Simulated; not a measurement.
# Li8P8, PBE: a self-consistent calculation at fixed positions

Program: an electronic-structure code (development build), plane waves with its own PAW datasets. The cell is strained, with displaced atoms. It was generated, and needn't be a real material.

## Input

Lengths are in Å, energies in eV and positions fractional. Keys for the starting density, mixing and convergence are left out.

```yaml
crystal:
  lattice:
    - [5.708053, 0.021006, -0.055521]
    - [0.01859, 5.001855, 0.012474]
    - [0.670742, 0.025631, 9.155603]
  atoms:
    - { symbol: Li, position: [0.876145, 0.372243, 0.346267] }
    - { symbol: Li, position: [0.605607, 0.912888, 0.152925] }
    - { symbol: Li, position: [0.100582, 0.556912, 0.687667] }
    - { symbol: Li, position: [0.377617, 0.129461, 0.85045] }
    - { symbol: Li, position: [0.17558, 0.725316, 0.027072] }
    - { symbol: Li, position: [0.305252, 0.160386, 0.493243] }
    - { symbol: Li, position: [0.793725, 0.294086, 0.965521] }
    - { symbol: Li, position: [0.694987, 0.87803, 0.524868] }
    - { symbol: P, position: [0.079241, 0.932009, 0.308313] }
    - { symbol: P, position: [0.52063, 0.42407, 0.189887] }
    - { symbol: P, position: [0.977491, 0.158438, 0.707347] }
    - { symbol: P, position: [0.53394, 0.647685, 0.788313] }
    - { symbol: P, position: [0.183928, 0.196916, 0.105021] }
    - { symbol: P, position: [0.269407, 0.636312, 0.393749] }
    - { symbol: P, position: [0.772876, 0.818348, 0.837773] }
    - { symbol: P, position: [0.69958, 0.358929, 0.623842] }
kpoints:
  mp_grid: { grid: [3, 4, 2], shift: [0.5, 0.5, 0.5] }
magnetization:
  spin_polarized: false
scf:
  occupations: { method: fermi_dirac }
  lower_state_search: "off"
hamiltonian:
  pseudopotentials: { kind: paw }
  xc: pbe
basis:
  ecutwfc: 420
```

## Result

- Free energy: -7686.1844 eV per cell, -480.3865 eV per atom (its zero depends on the PAW datasets)
- Energy extrapolated to zero smearing: -7686.1577 eV per cell
- Valence electrons: 64
- k-points at the start of the run: 12
- Spin: not polarised

Electrons near each atom are the smooth valence density's integral over a sphere (radii in Å: Li 1.40, P 1.39). The spheres may overlap, only waves up to 11 Å⁻¹ are summed, and the values aren't ionic charges.

| Atom | Electrons |
|---|---|
| Li 1 | 2.72 |
| Li 2 | 2.63 |
| Li 3 | 3.00 |
| Li 4 | 2.71 |
| Li 5 | 2.64 |
| Li 6 | 2.76 |
| Li 7 | 2.72 |
| Li 8 | 2.63 |
| P 9 | 4.84 |
| P 10 | 4.41 |
| P 11 | 4.88 |
| P 12 | 5.41 |
| P 13 | 4.49 |
| P 14 | 4.69 |
| P 15 | 5.38 |
| P 16 | 4.88 |

Long-wave Fourier components of the smooth valence density, as its integral over the cell times exp(-iG·r), in electrons:

| h k l | d, Å | Re | Im |
|---|---|---|---|
| 0 0 1 | 9.162 | -0.39 | 2.44 |
| 1 0 0 | 5.697 | 0.24 | 0.46 |
| 0 1 0 | 5.002 | -0.29 | -2.14 |
| 1 0 1 | 4.981 | -9.88 | -0.02 |
| 1 0 -1 | 4.706 | 5.31 | 0.22 |
| 0 0 2 | 4.581 | -5.50 | -0.30 |
| 0 1 1 | 4.399 | 1.16 | -0.55 |
| 0 1 -1 | 4.381 | 1.91 | 0.98 |
| 1 1 0 | 3.772 | 2.65 | -3.15 |
| 1 -1 0 | 3.745 | 2.06 | 1.38 |
| 1 0 2 | 3.686 | 0.47 | -1.04 |
| 1 1 1 | 3.545 | 0.26 | -3.71 |
| 1 -1 1 | 3.514 | -1.16 | -0.11 |
| 1 0 -2 | 3.464 | -1.35 | -2.96 |

This state isn't known to be the ground state.
